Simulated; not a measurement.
# Te6Si3, a composed functional: a self-consistent calculation at fixed positions

Program: an electronic-structure code (development build), plane waves with its own PAW datasets. The cell is a known structure type with other elements put in, at an estimated volume. It was generated, and needn't be a real material.

## Input

Lengths are in Å, energies in eV and positions fractional. Keys for the starting density, mixing and convergence are left out.

```yaml
crystal:
  lattice:
    - [0.0, 4.075743, 0.0]
    - [10.172553, -2.037872, 0.0]
    - [0.077235, 0.0, -5.409771]
  atoms:
    - { symbol: Te, position: [0.4556, 0.9112, 0.2246] }
    - { symbol: Te, position: [0.5444, 0.0888, 0.7754] }
    - { symbol: Te, position: [0.8804, 0.7608, 0.7198] }
    - { symbol: Te, position: [0.1196, 0.2392, 0.2802] }
    - { symbol: Si, position: [0.0, 0.0, 0.5] }
    - { symbol: Si, position: [0.3398, 0.6796, 0.9973] }
    - { symbol: Si, position: [0.6602, 0.3204, 0.0027] }
    - { symbol: Te, position: [0.7809, 0.5618, 0.2455] }
    - { symbol: Te, position: [0.2191, 0.4382, 0.7545] }
kpoints:
  mp_grid: { grid: [3, 1, 2], shift: [0, 0, 0] }
magnetization:
  spin_polarized: false
scf:
  occupations: { method: cold, width: 0.0516 }
hamiltonian:
  pseudopotentials: { kind: paw }
  xc:
    exchange: pbe
    correlation: pbe
    exx: { coeff: 0.436, omega: 0.102 }
basis:
  ecutwfc: 420
```

## Result

The hybrid ran on the mesh above. Its free energy and density were then corrected to a 5×2×4 mesh, by adding the change that a PBE run showed between the two meshes.

- Free energy: -43833.2961 eV per cell, -4870.3662 eV per atom (its zero depends on the PAW datasets)
- Valence electrons: 108
- k-points at the start of the run: 4
- Spin: not polarised

Electrons near each atom are the smooth valence density's integral over a sphere (radii in Å: Te 1.40, Si 1.40). The spheres may overlap, only waves up to 11 Å⁻¹ are summed, and the values aren't ionic charges.

| Atom | Electrons |
|---|---|
| Te 1 | 14.13 |
| Te 2 | 14.13 |
| Te 3 | 14.17 |
| Te 4 | 14.17 |
| Si 5 | 3.29 |
| Si 6 | 3.25 |
| Si 7 | 3.25 |
| Te 8 | 14.10 |
| Te 9 | 14.10 |

Long-wave Fourier components of the smooth valence density, as its integral over the cell times exp(-iG·r), in electrons:

| h k l | d, Å | Re | Im |
|---|---|---|---|
| 0 1 0 | 10.171 | 0.16 | 0.00 |
| 0 0 1 | 5.410 | 2.55 | 0.00 |
| 0 2 0 | 5.086 | 3.54 | 0.00 |
| 0 1 1 | 4.805 | -4.04 | 0.00 |
| 0 1 -1 | 4.748 | 0.22 | 0.00 |
| 1 0 0 | 3.996 | -0.81 | 0.00 |
| 1 -1 0 | 3.996 | -0.81 | 0.00 |
| 0 2 1 | 3.732 | 3.50 | 0.00 |
| 0 2 -1 | 3.679 | 1.23 | 0.00 |
| 1 1 0 | 3.493 | -34.7 | 0.00 |
| 1 -2 0 | 3.493 | -34.7 | 0.00 |
| 0 3 0 | 3.390 | -10.4 | 0.00 |
| 1 -1 -1 | 3.219 | -7.36 | 0.00 |
| 1 0 1 | 3.219 | -7.30 | 0.00 |

This state isn't known to be the ground state.
